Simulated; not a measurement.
# Si2Pb2PrC, a composed functional: a self-consistent calculation at fixed positions

Program: an electronic-structure code (development build), plane waves with its own PAW datasets. The cell is a known structure type with other elements put in, at an estimated volume. It was generated, and needn't be a real material.

## Input

Lengths are in Å, energies in eV and positions fractional. Keys for the starting density, mixing and convergence are left out.

```yaml
crystal:
  lattice:
    - [4.55943546, 0.0, 0.0]
    - [0.0, 4.55943546, 0.0]
    - [0.0, 0.0, 5.85285724]
  atoms:
    - { symbol: Si, position: [0.5, 0.5, 0.2788], spin: 0.0 }
    - { symbol: Si, position: [0.5, 0.5, 0.7212], spin: 0.0 }
    - { symbol: Pb, position: [0.0, 0.5, 0.0], spin: 0.0 }
    - { symbol: Pb, position: [0.5, 0.0, 0.0], spin: 0.0 }
    - { symbol: Pr, position: [0.0, 0.0, 0.5], spin: 2.0 }
    - { symbol: C, position: [0.0, 0.0, 0.0], spin: 0.0 }
kpoints:
  mp_grid: { grid: [4, 4, 3], shift: [0, 0, 0] }
magnetization:
  spin_polarized: true
scf:
  occupations: { method: fermi_dirac }
hamiltonian:
  pseudopotentials: { kind: paw }
  xc: { exchange: pbe, correlation: pbe, exx: { coeff: 0.34 } }
basis:
  ecutwfc: 420
```

## Result

- Free energy: -32271.5461 eV per cell, -5378.5910 eV per atom (its zero depends on the PAW datasets)
- Energy extrapolated to zero smearing: -32271.5413 eV per cell
- Valence electrons: 53
- k-points at the start of the run: 12
- Spin: collinear
- Total spin moment of the cell: about 2.1 μB

Electrons near each atom are the smooth valence density's integral over a sphere (radii in Å: Si 1.40, Pb 1.40, Pr 1.40, C 1.06). The spheres may overlap, only waves up to 11 Å⁻¹ are summed, and the values aren't ionic charges. The spin moments are the program's own, from other spheres that don't overlap.

| Atom | Electrons | Spin moment, μB |
|---|---|---|
| Si 1 | 3.29 | 0.00 |
| Si 2 | 3.29 | 0.00 |
| Pb 3 | 12.29 | 0.00 |
| Pb 4 | 12.29 | 0.00 |
| Pr 5 | 10.20 | 2.03 |
| C 6 | 3.74 | -0.02 |

Long-wave Fourier components of the smooth valence density, as its integral over the cell times exp(-iG·r), in electrons:

| h k l | d, Å | Re | Im |
|---|---|---|---|
| 0 0 1 | 5.853 | 15.8 | 0.00 |
| 0 1 0 | 4.559 | 7.14 | 0.00 |
| 1 0 0 | 4.559 | 7.15 | 0.00 |
| 0 1 1 | 3.597 | -3.38 | 0.00 |
| 0 1 -1 | 3.597 | -3.38 | 0.00 |
| 1 0 1 | 3.597 | -3.38 | 0.00 |
| 1 0 -1 | 3.597 | -3.39 | 0.00 |
| 1 1 0 | 3.224 | -4.78 | 0.00 |
| 1 -1 0 | 3.224 | -4.78 | 0.00 |
| 0 0 2 | 2.926 | 20.2 | 0.00 |
| 1 1 1 | 2.824 | -17.1 | 0.00 |
| 1 1 -1 | 2.824 | -17.1 | 0.00 |
| 1 -1 1 | 2.824 | -17.1 | 0.00 |
| 1 -1 -1 | 2.824 | -17.1 | 0.00 |

This state isn't known to be the ground state. An open f shell has many self-consistent states, and a run often ends in a higher one.
